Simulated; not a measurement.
# Bi2BeTeS, r2SCAN: a self-consistent calculation at fixed positions

Program: an electronic-structure code (development build), plane waves with its own PAW datasets. The cell is a crystal's, with a point defect. It was generated, and needn't be a real material.

## Input

Lengths are in Å, energies in eV and positions fractional. Keys for the starting density, mixing and convergence are left out.

```yaml
crystal:
  lattice:
    - [3.860218, -0.040316, -0.005465]
    - [-1.965024, 3.419488, 0.014134]
    - [-1.954509, 1.184014, 9.332835]
  atoms:
    - { symbol: Bi, position: [0.160838, 0.965457, 0.364235] }
    - { symbol: Bi, position: [0.900102, 0.149744, 0.654531] }
    - { symbol: Be, position: [0.788166, 0.248278, 0.143482] }
    - { symbol: Te, position: [0.292448, 0.657819, 0.836792] }
    - { symbol: S, position: [0.544576, 0.568173, 0.478636] }
kpoints:
  mp_grid: { grid: [5, 5, 2], shift: [0.0, 0.0, 0.0] }
magnetization:
  spin_polarized: false
scf:
  occupations: { method: fermi_dirac, width: 0.0201 }
  lower_state_search: "off"
hamiltonian:
  pseudopotentials: { kind: paw }
  xc: r2scan
basis:
  ecutwfc: 500
```

## Result

- Free energy: -32810.3674 eV per cell, -6562.0735 eV per atom (its zero depends on the PAW datasets)
- Energy extrapolated to zero smearing: -32810.3659 eV per cell
- Valence electrons: 54
- k-points at the start of the run: 26
- Spin: not polarised

Electrons near each atom are the smooth valence density's integral over a sphere (radii in Å: Bi 1.40, Be 1.31, Te 1.40, S 1.32). The spheres may overlap, only waves up to 11 Å⁻¹ are summed, and the values aren't ionic charges.

| Atom | Electrons |
|---|---|
| Bi 1 | 13.05 |
| Bi 2 | 13.04 |
| Be 3 | 1.17 |
| Te 4 | 14.25 |
| S 5 | 5.72 |

Long-wave Fourier components of the smooth valence density, as its integral over the cell times exp(-iG·r), in electrons:

| h k l | d, Å | Re | Im |
|---|---|---|---|
| 0 0 1 | 9.326 | -13.5 | 11.7 |
| 0 0 2 | 4.663 | -7.51 | 11.8 |
| 0 1 0 | 3.371 | 5.40 | 4.12 |
| 1 -1 -1 | 3.364 | 11.0 | 12.1 |
| 0 1 1 | 3.308 | -9.04 | -1.04 |
| 1 0 0 | 3.304 | 6.19 | -10.7 |
| 1 -1 0 | 3.287 | -1.24 | 8.68 |
| 1 0 -1 | 3.236 | -4.54 | -3.90 |
| 0 0 3 | 3.109 | 2.08 | -3.17 |
| 1 -1 -2 | 3.055 | -3.37 | -3.01 |
| 0 1 -1 | 3.049 | -7.66 | 11.5 |
| 1 0 1 | 3.005 | -5.76 | -3.22 |
| 0 1 2 | 2.913 | -17.4 | -2.26 |
| 1 -1 1 | 2.890 | -24.6 | -3.53 |

This state isn't known to be the ground state.
